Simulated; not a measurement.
# Mg2Lu4Si4, r2SCANh: a self-consistent calculation at fixed positions

Program: an electronic-structure code (development build), plane waves with its own PAW datasets. The cell is a known structure type with other elements put in, then strained and with its atoms displaced. It was generated, and needn't be a real material.

## Input

Lengths are in Å, energies in eV and positions fractional. Keys for the starting density, mixing and convergence are left out.

```yaml
crystal:
  lattice:
    - [7.221552, 0.225372, -0.126093]
    - [0.225372, 6.83405, -0.088037]
    - [-0.074023, -0.051683, 4.018943]
  atoms:
    - { symbol: Mg, position: [0.977474, 0.968672, 0.997465] }
    - { symbol: Mg, position: [0.479539, 0.525183, 0.997679] }
    - { symbol: Lu, position: [0.185242, 0.675015, 0.516305] }
    - { symbol: Lu, position: [0.337664, 0.158636, 0.507516] }
    - { symbol: Lu, position: [0.802977, 0.337063, 0.510553] }
    - { symbol: Lu, position: [0.674439, 0.801449, 0.483853] }
    - { symbol: Si, position: [0.379386, 0.891718, 0.998209] }
    - { symbol: Si, position: [0.141528, 0.389853, 0.966669] }
    - { symbol: Si, position: [0.627878, 0.107012, 0.00372] }
    - { symbol: Si, position: [0.886325, 0.627575, 0.977119] }
kpoints:
  mp_grid: { grid: [2, 2, 3], shift: [0, 0, 0] }
magnetization:
  spin_polarized: false
scf:
  occupations: { method: methfessel_paxton, width: 0.1089 }
hamiltonian:
  pseudopotentials: { kind: paw }
  xc: r2scanh
basis:
  ecutwfc: 500
```

## Result

The hybrid ran on the mesh above. Its free energy and density were then corrected to a 3×3×5 mesh, by adding the change that an r2SCAN run showed between the two meshes.

- Free energy: -65381.6434 eV per cell, -6538.1643 eV per atom (its zero depends on the PAW datasets)
- Valence electrons: 136
- k-points at the start of the run: 8
- Spin: not polarised

Electrons near each atom are the smooth valence density's integral over a sphere (radii in Å: Mg 1.40, Lu 1.40, Si 1.40). The spheres may overlap, only waves up to 11 Å⁻¹ are summed, and the values aren't ionic charges.

| Atom | Electrons |
|---|---|
| Mg 1 | 9.10 |
| Mg 2 | 9.14 |
| Lu 3 | 22.97 |
| Lu 4 | 22.97 |
| Lu 5 | 22.86 |
| Lu 6 | 23.01 |
| Si 7 | 3.65 |
| Si 8 | 3.51 |
| Si 9 | 3.55 |
| Si 10 | 3.65 |

Long-wave Fourier components of the smooth valence density, as its integral over the cell times exp(-iG·r), in electrons:

| h k l | d, Å | Re | Im |
|---|---|---|---|
| 1 0 0 | 7.207 | -6.11 | 1.29 |
| 0 1 0 | 6.822 | -2.35 | 6.88 |
| 1 1 0 | 5.119 | -4.49 | -0.33 |
| 1 -1 0 | 4.805 | -6.29 | -4.98 |
| 0 0 1 | 4.016 | -55.1 | 3.26 |
| 2 0 0 | 3.603 | -32.7 | 3.57 |
| 1 0 -1 | 3.561 | 1.55 | -3.26 |
| 0 1 -1 | 3.498 | 0.36 | 2.32 |
| 1 0 1 | 3.458 | 7.87 | 0.78 |
| 0 1 1 | 3.425 | 4.02 | -1.82 |
| 0 2 0 | 3.411 | -26.5 | -3.77 |
| 2 1 0 | 3.273 | 49.3 | 5.43 |
| 1 1 -1 | 3.227 | 24.8 | 3.16 |
| 1 2 0 | 3.162 | -45.2 | 3.20 |

This state isn't known to be the ground state.
